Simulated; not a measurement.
# Bi2Te3Tm3, PBE: a self-consistent calculation at fixed positions

Program: an electronic-structure code (development build), plane waves with its own PAW datasets. The cell is a stack of two films. It was generated, and needn't be a real material.

## Input

Lengths are in Å, energies in eV and positions fractional. Keys for the starting density, mixing and convergence are left out.

```yaml
crystal:
  lattice:
    - [4.685303, -0.032673, -0.017422]
    - [-2.213212, -3.823607, -0.004362]
    - [-0.054233, 0.046339, 13.857121]
  atoms:
    - { symbol: Bi, position: [0.510015, 0.768692, 0.219429] }
    - { symbol: Bi, position: [0.218698, 0.130388, 0.087007] }
    - { symbol: Te, position: [0.536163, 0.649676, 0.373064] }
    - { symbol: Te, position: [0.821657, 0.248198, 0.589472] }
    - { symbol: Te, position: [0.200992, 0.0513, 0.827645] }
    - { symbol: Tm, position: [0.181847, 0.010001, 0.460445] }
    - { symbol: Tm, position: [0.558972, 0.70389, 0.709886] }
    - { symbol: Tm, position: [0.837388, 0.321841, 0.936896] }
kpoints:
  mp_grid: { grid: [5, 5, 2], shift: [0.5, 0.0, 0.0] }
magnetization:
  spin_polarized: false
scf:
  occupations: { method: fermi_dirac }
  lower_state_search: "off"
hamiltonian:
  pseudopotentials: { kind: paw }
  xc: pbe
basis:
  ecutwfc: 420
```

## Result

- Free energy: -84469.5352 eV per cell, -10558.6919 eV per atom (its zero depends on the PAW datasets)
- Energy extrapolated to zero smearing: -84469.0036 eV per cell
- Valence electrons: 147
- k-points at the start of the run: 26
- Spin: not polarised

Electrons near each atom are the smooth valence density's integral over a sphere (radii in Å: Bi 1.40, Te 1.40, Tm 1.40). The spheres may overlap, only waves up to 11 Å⁻¹ are summed, and the values aren't ionic charges.

| Atom | Electrons |
|---|---|
| Bi 1 | 13.23 |
| Bi 2 | 12.90 |
| Te 3 | 14.76 |
| Te 4 | 14.31 |
| Te 5 | 14.31 |
| Tm 6 | 21.01 |
| Tm 7 | 20.96 |
| Tm 8 | 20.88 |

Long-wave Fourier components of the smooth valence density, as its integral over the cell times exp(-iG·r), in electrons:

| h k l | d, Å | Re | Im |
|---|---|---|---|
| 0 0 1 | 13.857 | -8.22 | 14.1 |
| 0 0 2 | 6.928 | 6.60 | 11.4 |
| 0 0 3 | 4.619 | -2.61 | -8.49 |
| 1 0 0 | 4.071 | -10.9 | -1.84 |
| 1 -1 0 | 3.927 | 14.8 | 8.20 |
| 1 0 -1 | 3.917 | 25.3 | -3.77 |
| 1 0 1 | 3.896 | -4.18 | 12.4 |
| 0 1 0 | 3.839 | 17.1 | -3.43 |
| 1 -1 -1 | 3.781 | -13.7 | 4.83 |
| 1 -1 1 | 3.775 | -14.9 | -10.6 |
| 0 1 -1 | 3.706 | -18.2 | -17.8 |
| 0 1 1 | 3.693 | 3.03 | -23.0 |
| 1 0 -2 | 3.525 | 29.3 | -11.2 |
| 1 0 2 | 3.495 | 43.2 | 3.58 |

This state isn't known to be the ground state.
